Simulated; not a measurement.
# KIn3Si2S8, PBE: a self-consistent calculation at fixed positions

Program: an electronic-structure code (development build), plane waves with its own PAW datasets. The cell is a known structure type with other elements put in, at an estimated volume. It was generated, and needn't be a real material.

## Input

Lengths are in Å, energies in eV and positions fractional. Keys for the starting density, mixing and convergence are left out.

```yaml
crystal:
  lattice:
    - [3.829812, 6.633429, 0.0]
    - [-3.829812, 6.633429, 0.0]
    - [0.0, 0.0, 6.168316]
  atoms:
    - { symbol: K, position: [0.0, 0.0, 0.5] }
    - { symbol: In, position: [0.5, 0.5, 0.0] }
    - { symbol: In, position: [0.0, 0.5, 0.0] }
    - { symbol: In, position: [0.5, 0.0, 0.0] }
    - { symbol: Si, position: [0.66667, 0.66666, 0.5976] }
    - { symbol: Si, position: [0.33333, 0.33334, 0.4024] }
    - { symbol: S, position: [0.66667, 0.66666, 0.2346] }
    - { symbol: S, position: [0.33333, 0.33334, 0.7654] }
    - { symbol: S, position: [0.82064, 0.35872, 0.7614] }
    - { symbol: S, position: [0.82064, 0.82064, 0.7614] }
    - { symbol: S, position: [0.35872, 0.82064, 0.7614] }
    - { symbol: S, position: [0.17936, 0.64128, 0.2386] }
    - { symbol: S, position: [0.64128, 0.17936, 0.2386] }
    - { symbol: S, position: [0.17936, 0.17936, 0.2386] }
kpoints:
  mp_grid: { grid: [3, 3, 3], shift: [0.0, 0.0, 0.5] }
magnetization:
  spin_polarized: false
scf:
  occupations: { method: gaussian, width: 0.1742 }
  lower_state_search: "off"
hamiltonian:
  pseudopotentials: { kind: paw }
  xc: pbe
basis:
  ecutwfc: 420
```

## Result

- Free energy: -26825.9289 eV per cell, -1916.1378 eV per atom (its zero depends on the PAW datasets)
- Energy extrapolated to zero smearing: -26825.8653 eV per cell
- Valence electrons: 104
- k-points at the start of the run: 7
- Spin: not polarised

Electrons near each atom are the smooth valence density's integral over a sphere (radii in Å: K 1.40, In 1.40, Si 1.40, S 1.32). The spheres may overlap, only waves up to 11 Å⁻¹ are summed, and the values aren't ionic charges.

| Atom | Electrons |
|---|---|
| K 1 | 7.97 |
| In 2 | 11.52 |
| In 3 | 11.52 |
| In 4 | 11.52 |
| Si 5 | 3.53 |
| Si 6 | 3.53 |
| S 7 | 5.42 |
| S 8 | 5.42 |
| S 9 | 5.39 |
| S 10 | 5.39 |
| S 11 | 5.39 |
| S 12 | 5.39 |
| S 13 | 5.39 |
| S 14 | 5.39 |

Long-wave Fourier components of the smooth valence density, as its integral over the cell times exp(-iG·r), in electrons:

| h k l | d, Å | Re | Im |
|---|---|---|---|
| 1 1 0 | 6.633 | -9.27 | 0.00 |
| 0 1 0 | 6.633 | -9.27 | 0.00 |
| 1 0 0 | 6.633 | -9.27 | 0.00 |
| 0 0 1 | 6.168 | 24.1 | 0.00 |
| 1 1 1 | 4.517 | -11.5 | 0.00 |
| 1 1 -1 | 4.517 | -18.7 | 0.00 |
| 0 1 1 | 4.517 | -18.7 | 0.00 |
| 0 1 -1 | 4.517 | -11.5 | 0.00 |
| 1 0 1 | 4.517 | -18.7 | 0.00 |
| 1 0 -1 | 4.517 | -11.5 | 0.00 |
| 1 2 0 | 3.830 | 0.78 | 0.00 |
| 2 1 0 | 3.830 | 0.78 | 0.00 |
| 1 -1 0 | 3.830 | 0.78 | 0.00 |
| 2 2 0 | 3.317 | 16.6 | 0.00 |

This state isn't known to be the ground state.
